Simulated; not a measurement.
# As2Rh2La2, HSE06: a self-consistent calculation at fixed positions

Program: an electronic-structure code (development build), plane waves with its own PAW datasets. The cell is strained, with displaced atoms. It was generated, and needn't be a real material.

## Input

Lengths are in Å, energies in eV and positions fractional. Keys for the starting density, mixing and convergence are left out.

```yaml
crystal:
  lattice:
    - [0.0027, 4.067147, 0.004942]
    - [4.086028, 0.0027, -0.002412]
    - [2.04867, 2.0261, -7.302813]
  atoms:
    - { symbol: As, position: [0.025686, 0.03872, 0.008399] }
    - { symbol: As, position: [0.755868, 0.233175, 0.486389] }
    - { symbol: Rh, position: [0.20402, 0.17445, 0.680907] }
    - { symbol: Rh, position: [0.919598, 0.411841, 0.175743] }
    - { symbol: La, position: [0.576432, 0.614122, 0.843067] }
    - { symbol: La, position: [0.382682, 0.802775, 0.355708] }
kpoints:
  mp_grid: { grid: [3, 3, 2], shift: [0, 0, 0] }
magnetization:
  spin_polarized: false
scf:
  occupations: { method: fermi_dirac }
hamiltonian:
  pseudopotentials: { kind: paw }
  xc: hse06
basis:
  ecutwfc: 420
```

## Result

The hybrid ran on the mesh above. Its free energy and density were then corrected to a 5×5×3 mesh, by adding the change that a PBE run showed between the two meshes.

- Free energy: -35040.0433 eV per cell, -5840.0072 eV per atom (its zero depends on the PAW datasets)
- Valence electrons: 86
- k-points at the start of the run: 10
- Spin: not polarised

Electrons near each atom are the smooth valence density's integral over a sphere (radii in Å: As 1.40, Rh 1.40, La 1.40). The spheres may overlap, only waves up to 11 Å⁻¹ are summed, and the values aren't ionic charges.

| Atom | Electrons |
|---|---|
| As 1 | 14.62 |
| As 2 | 14.65 |
| Rh 3 | 16.62 |
| Rh 4 | 16.79 |
| La 5 | 8.24 |
| La 6 | 8.28 |

Long-wave Fourier components of the smooth valence density, as its integral over the cell times exp(-iG·r), in electrons:

| h k l | d, Å | Re | Im |
|---|---|---|---|
| 0 0 1 | 7.304 | -0.10 | -1.29 |
| 0 1 1 | 3.936 | 3.47 | 18.6 |
| 0 1 0 | 3.934 | 5.05 | -23.5 |
| 1 0 0 | 3.921 | 17.4 | 2.48 |
| 1 0 1 | 3.916 | 26.9 | -9.95 |
| 0 0 2 | 3.652 | 3.61 | -8.60 |
| 0 1 2 | 3.132 | -2.99 | -3.50 |
| 0 1 -1 | 3.128 | -3.71 | -0.42 |
| 1 0 -1 | 3.125 | 1.26 | 4.88 |
| 1 0 2 | 3.118 | 0.11 | -5.62 |
| 1 1 1 | 2.885 | -1.57 | -9.05 |
| 1 -1 0 | 2.881 | 0.25 | 3.40 |
| 1 1 0 | 2.684 | 8.46 | -24.1 |
| 1 -1 -1 | 2.682 | 10.7 | -22.6 |

This state isn't known to be the ground state.
